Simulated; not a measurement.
# Cu4CdPt, a composed functional: a self-consistent calculation at fixed positions

Program: an electronic-structure code (development build), plane waves with its own PAW datasets. The cell is a known structure type with other elements put in, at an estimated volume. It was generated, and needn't be a real material.

## Input

Lengths are in Å, energies in eV and positions fractional. Keys for the starting density, mixing and convergence are left out.

```yaml
crystal:
  lattice:
    - [0.0, 3.490791, 3.490791]
    - [3.490791, 0.0, 3.490791]
    - [3.490791, 3.490791, 0.0]
  atoms:
    - { symbol: Cu, position: [0.37423, 0.37423, 0.37423] }
    - { symbol: Cu, position: [0.87731, 0.37423, 0.37423] }
    - { symbol: Cu, position: [0.37423, 0.37423, 0.87731] }
    - { symbol: Cu, position: [0.37423, 0.87731, 0.37423] }
    - { symbol: Cd, position: [0.0, 0.0, 0.0] }
    - { symbol: Pt, position: [0.75, 0.75, 0.75] }
kpoints:
  mp_grid: { grid: [5, 5, 5], shift: [0.0, 0.0, 0.0] }
magnetization:
  spin_polarized: false
scf:
  occupations: { method: fermi_dirac }
  lower_state_search: "off"
hamiltonian:
  pseudopotentials: { kind: paw }
  xc:
    exchange: { pbe: { weight: 1.0, kappa: 1.233, mu: 0.2771 } }
    correlation: lda
basis:
  ecutwfc: 420
```

## Result

- Free energy: -47823.7846 eV per cell, -7970.6308 eV per atom (its zero depends on the PAW datasets)
- Energy extrapolated to zero smearing: -47823.7516 eV per cell
- Valence electrons: 114
- k-points at the start of the run: 10
- Spin: not polarised

Electrons near each atom are the smooth valence density's integral over a sphere (radii in Å: Cu 1.40, Cd 1.40, Pt 1.40). The spheres may overlap, only waves up to 11 Å⁻¹ are summed, and the values aren't ionic charges.

| Atom | Electrons |
|---|---|
| Cu 1 | 18.81 |
| Cu 2 | 18.81 |
| Cu 3 | 18.81 |
| Cu 4 | 18.81 |
| Cd 5 | 18.62 |
| Pt 6 | 16.74 |

Long-wave Fourier components of the smooth valence density, as its integral over the cell times exp(-iG·r), in electrons:

| h k l | d, Å | Re | Im |
|---|---|---|---|
| 0 0 1 | 4.031 | -6.87 | -9.79 |
| 0 1 0 | 4.031 | -6.87 | -9.79 |
| 1 0 0 | 4.031 | -6.87 | -9.79 |
| 1 1 1 | 4.031 | -6.87 | 9.79 |
| 0 1 1 | 3.491 | 1.76 | 0.00 |
| 1 0 1 | 3.491 | 1.76 | 0.00 |
| 1 1 0 | 3.491 | 1.76 | 0.00 |
| 1 2 1 | 2.468 | 20.4 | 0.00 |
| 2 1 1 | 2.468 | 20.4 | 0.00 |
| 0 1 -1 | 2.468 | 20.4 | 0.00 |
| 1 0 -1 | 2.468 | 20.4 | 0.00 |
| 1 1 2 | 2.468 | 20.4 | 0.00 |
| 1 -1 0 | 2.468 | 20.4 | 0.00 |
| 0 1 2 | 2.105 | 26.7 | -23.7 |

This state isn't known to be the ground state.
